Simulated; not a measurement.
# SnH6K2O5, r2SCAN: a self-consistent calculation at fixed positions

Program: an electronic-structure code (development build), plane waves with its own PAW datasets. The cell is a crystal's, with a point defect. It was generated, and needn't be a real material.

## Input

Lengths are in Å, energies in eV and positions fractional. Keys for the starting density, mixing and convergence are left out.

```yaml
crystal:
  lattice:
    - [3.272014, 1.867076, 4.469482]
    - [-3.200159, 1.88296, 4.407438]
    - [0.049683, -3.770209, 4.447374]
  atoms:
    - { symbol: Sn, position: [0.995047, 0.00987, 0.986131] }
    - { symbol: H, position: [0.238826, 0.355668, 0.788823] }
    - { symbol: H, position: [0.795818, 0.232592, 0.358049] }
    - { symbol: H, position: [0.370714, 0.78481, 0.238381] }
    - { symbol: H, position: [0.761254, 0.643242, 0.203308] }
    - { symbol: H, position: [0.201484, 0.77153, 0.62327] }
    - { symbol: H, position: [0.63507, 0.199692, 0.770152] }
    - { symbol: K, position: [0.296147, 0.277745, 0.280641] }
    - { symbol: K, position: [0.717351, 0.716035, 0.714672] }
    - { symbol: O, position: [0.296019, 0.166765, 0.805383] }
    - { symbol: O, position: [0.794468, 0.299433, 0.179932] }
    - { symbol: O, position: [0.175074, 0.807619, 0.290762] }
    - { symbol: O, position: [0.218163, 0.700788, 0.819967] }
    - { symbol: O, position: [0.827695, 0.207819, 0.702885] }
kpoints:
  mp_grid: { grid: [4, 4, 4], shift: [0.5, 0.5, 0.0] }
magnetization:
  spin_polarized: false
scf:
  occupations: { method: fermi_dirac }
  lower_state_search: "off"
hamiltonian:
  pseudopotentials: { kind: paw }
  xc: r2scan
basis:
  ecutwfc: 500
```

## Result

- Free energy: -12064.9250 eV per cell, -861.7804 eV per atom (its zero depends on the PAW datasets)
- Energy extrapolated to zero smearing: -12064.9250 eV per cell
- Valence electrons: 68
- k-points at the start of the run: 32
- Spin: not polarised

Electrons near each atom are the smooth valence density's integral over a sphere (radii in Å: Sn 1.40, H 0.66, K 1.40, O 0.95). The spheres may overlap, only waves up to 11 Å⁻¹ are summed, and the values aren't ionic charges.

| Atom | Electrons |
|---|---|
| Sn 1 | 12.56 |
| H 2 | 1.00 |
| H 3 | 1.05 |
| H 4 | 0.90 |
| H 5 | 0.53 |
| H 6 | 0.79 |
| H 7 | 0.85 |
| K 8 | 7.83 |
| K 9 | 7.84 |
| O 10 | 5.88 |
| O 11 | 5.85 |
| O 12 | 5.80 |
| O 13 | 5.76 |
| O 14 | 5.82 |

Long-wave Fourier components of the smooth valence density, as its integral over the cell times exp(-iG·r), in electrons:

| h k l | d, Å | Re | Im |
|---|---|---|---|
| 0 0 1 | 5.203 | 11.4 | 5.78 |
| 1 0 0 | 5.192 | 13.4 | -4.78 |
| 0 1 0 | 5.150 | 10.6 | -5.44 |
| 1 1 1 | 4.441 | 11.9 | -4.64 |
| 1 0 1 | 4.336 | 3.94 | -2.02 |
| 1 1 0 | 4.300 | 13.6 | -2.31 |
| 0 1 1 | 4.257 | 2.94 | 0.71 |
| 0 1 -1 | 3.260 | 12.2 | -4.36 |
| 1 0 -1 | 3.247 | 12.6 | -1.02 |
| 1 -1 0 | 3.236 | 5.48 | -3.33 |
| 2 1 1 | 2.882 | 9.11 | 1.81 |
| 1 1 2 | 2.872 | 1.29 | -0.08 |
| 1 2 1 | 2.844 | 9.41 | -2.31 |
| 1 -1 1 | 2.762 | 1.27 | 2.96 |

This state isn't known to be the ground state.
